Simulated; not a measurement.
# In2N6Ti8, a composed functional: a self-consistent calculation at fixed positions

Program: an electronic-structure code (development build), plane waves with its own PAW datasets. The cell is a known structure type with other elements put in, then strained and with its atoms displaced. It was generated, and needn't be a real material.

## Input

Lengths are in Å, energies in eV and positions fractional. Keys for the starting density, mixing and convergence are left out.

```yaml
crystal:
  lattice:
    - [1.581346, 2.716884, -0.03618]
    - [-1.497898, 2.668705, -0.010386]
    - [-0.201768, -0.210296, 24.714456]
  atoms:
    - { symbol: In, position: [0.302003, 0.356147, 0.247799] }
    - { symbol: In, position: [0.710702, 0.648672, 0.749577] }
    - { symbol: "N", position: [0.960883, 0.997091, 0.002894] }
    - { symbol: "N", position: [0.903875, 0.043573, 0.502311] }
    - { symbol: Ti, position: [0.005366, 0.005566, 0.154192] }
    - { symbol: Ti, position: [0.076185, 0.914402, 0.66416] }
    - { symbol: Ti, position: [0.994813, 0.991755, 0.35448] }
    - { symbol: Ti, position: [0.021912, 0.994768, 0.848833] }
    - { symbol: Ti, position: [0.342446, 0.297328, 0.051686] }
    - { symbol: Ti, position: [0.624663, 0.667069, 0.555195] }
    - { symbol: Ti, position: [0.282629, 0.369022, 0.444793] }
    - { symbol: Ti, position: [0.667756, 0.620124, 0.939691] }
    - { symbol: "N", position: [0.653947, 0.712049, 0.108658] }
    - { symbol: "N", position: [0.389388, 0.31952, 0.604224] }
    - { symbol: "N", position: [0.689617, 0.669645, 0.40078] }
    - { symbol: "N", position: [0.361233, 0.351331, 0.896045] }
kpoints:
  mp_grid: { grid: [7, 7, 1], shift: [0.0, 0.0, 0.0] }
magnetization:
  spin_polarized: false
scf:
  occupations: { method: gaussian, width: 0.0447 }
  lower_state_search: "off"
hamiltonian:
  pseudopotentials: { kind: paw }
  xc: { exchange: { rpw86: 0.49, pbe: 0.51 }, correlation: pbe }
basis:
  ecutwfc: 420
```

## Result

- Free energy: -33659.0385 eV per cell, -2103.6899 eV per atom (its zero depends on the PAW datasets)
- Energy extrapolated to zero smearing: -33659.0349 eV per cell
- Valence electrons: 152
- k-points at the start of the run: 25
- Spin: not polarised

Electrons near each atom are the smooth valence density's integral over a sphere (radii in Å: In 1.40, N 1.02, Ti 1.40). The spheres may overlap, only waves up to 11 Å⁻¹ are summed, and the values aren't ionic charges.

| Atom | Electrons |
|---|---|
| In 1 | 11.61 |
| In 2 | 11.74 |
| N 3 | 4.86 |
| N 4 | 4.87 |
| Ti 5 | 11.19 |
| Ti 6 | 10.97 |
| Ti 7 | 11.17 |
| Ti 8 | 11.19 |
| Ti 9 | 11.20 |
| Ti 10 | 11.27 |
| Ti 11 | 11.45 |
| Ti 12 | 11.42 |
| N 13 | 4.93 |
| N 14 | 4.89 |
| N 15 | 5.07 |
| N 16 | 5.07 |

Long-wave Fourier components of the smooth valence density, as its integral over the cell times exp(-iG·r), in electrons:

| h k l | d, Å | Re | Im |
|---|---|---|---|
| 0 0 1 | 24.709 | 0.21 | 1.25 |
| 0 0 2 | 12.355 | 8.91 | 1.21 |
| 0 0 3 | 8.236 | -1.59 | -2.34 |
| 0 0 4 | 6.177 | -7.95 | 5.65 |
| 0 0 5 | 4.942 | -0.91 | 0.16 |
| 0 0 6 | 4.118 | -9.35 | -8.65 |
| 0 0 7 | 3.530 | 2.58 | 1.94 |
| 0 0 8 | 3.089 | 5.04 | -4.43 |
| 0 0 9 | 2.745 | 1.40 | -7.96 |
| 1 0 0 | 2.708 | 7.20 | -1.79 |
| 1 0 -1 | 2.699 | 11.6 | 2.76 |
| 1 1 0 | 2.692 | 7.43 | 1.07 |
| 1 0 1 | 2.686 | -11.5 | -1.06 |
| 1 1 -1 | 2.680 | -12.8 | -4.18 |

This state isn't known to be the ground state.
